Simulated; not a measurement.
# Ca3Ba3Tl3, PBE: a self-consistent calculation at fixed positions

Program: an electronic-structure code (development build), plane waves with its own PAW datasets. The cell is a known structure type with other elements put in, at an estimated volume. It was generated, and needn't be a real material.

## Input

Lengths are in Å, energies in eV and positions fractional. Keys for the starting density, mixing and convergence are left out.

```yaml
crystal:
  lattice:
    - [2.702228, 4.680392, 0.0]
    - [-2.702228, 4.680392, 0.0]
    - [0.0, 0.0, 12.040333]
  atoms:
    - { symbol: Ca, position: [0.0, 0.0, 0.3342] }
    - { symbol: Ca, position: [0.0, 0.0, 0.6658] }
    - { symbol: Ca, position: [0.0, 0.0, 0.0] }
    - { symbol: Ba, position: [0.6667, 0.6666, 0.208] }
    - { symbol: Ba, position: [0.6666, 0.6667, 0.792] }
    - { symbol: Ba, position: [0.3333, 0.3334, 0.5] }
    - { symbol: Tl, position: [0.3333, 0.3334, 0.1533] }
    - { symbol: Tl, position: [0.3334, 0.3333, 0.8467] }
    - { symbol: Tl, position: [0.6667, 0.6666, 0.5] }
kpoints:
  mp_grid: { grid: [4, 4, 2], shift: [0.0, 0.0, 0.5] }
magnetization:
  spin_polarized: false
scf:
  occupations: { method: fermi_dirac, width: 0.0865 }
  lower_state_search: "off"
hamiltonian:
  pseudopotentials: { kind: paw }
  xc: pbe
basis:
  ecutwfc: 420
```

## Result

- Free energy: -57632.3223 eV per cell, -6403.5914 eV per atom (its zero depends on the PAW datasets)
- Energy extrapolated to zero smearing: -57632.2048 eV per cell
- Valence electrons: 99
- k-points at the start of the run: 16
- Spin: not polarised

Electrons near each atom are the smooth valence density's integral over a sphere (radii in Å: Ca 1.40, Ba 1.40, Tl 1.40). The spheres may overlap, only waves up to 11 Å⁻¹ are summed, and the values aren't ionic charges.

| Atom | Electrons |
|---|---|
| Ca 1 | 8.42 |
| Ca 2 | 8.42 |
| Ca 3 | 8.32 |
| Ba 4 | 7.49 |
| Ba 5 | 7.49 |
| Ba 6 | 7.48 |
| Tl 7 | 11.38 |
| Tl 8 | 11.38 |
| Tl 9 | 11.46 |

Long-wave Fourier components of the smooth valence density, as its integral over the cell times exp(-iG·r), in electrons:

| h k l | d, Å | Re | Im |
|---|---|---|---|
| 0 0 1 | 12.040 | -2.76 | 0.00 |
| 0 0 2 | 6.020 | -1.89 | 0.00 |
| 0 1 0 | 4.680 | -1.62 | -3.25 |
| 1 0 0 | 4.680 | -1.61 | -3.25 |
| 1 1 0 | 4.680 | -1.60 | 3.25 |
| 0 1 1 | 4.362 | 0.66 | -10.1 |
| 0 1 -1 | 4.362 | 0.66 | -10.2 |
| 1 0 1 | 4.362 | 0.65 | -10.2 |
| 1 0 -1 | 4.362 | 0.66 | -10.1 |
| 1 1 1 | 4.362 | 0.66 | 10.2 |
| 1 1 -1 | 4.362 | 0.66 | 10.2 |
| 0 0 3 | 4.013 | -18.9 | 0.00 |
| 0 1 2 | 3.695 | 0.56 | 1.23 |
| 0 1 -2 | 3.695 | 0.55 | 1.22 |

This state isn't known to be the ground state.
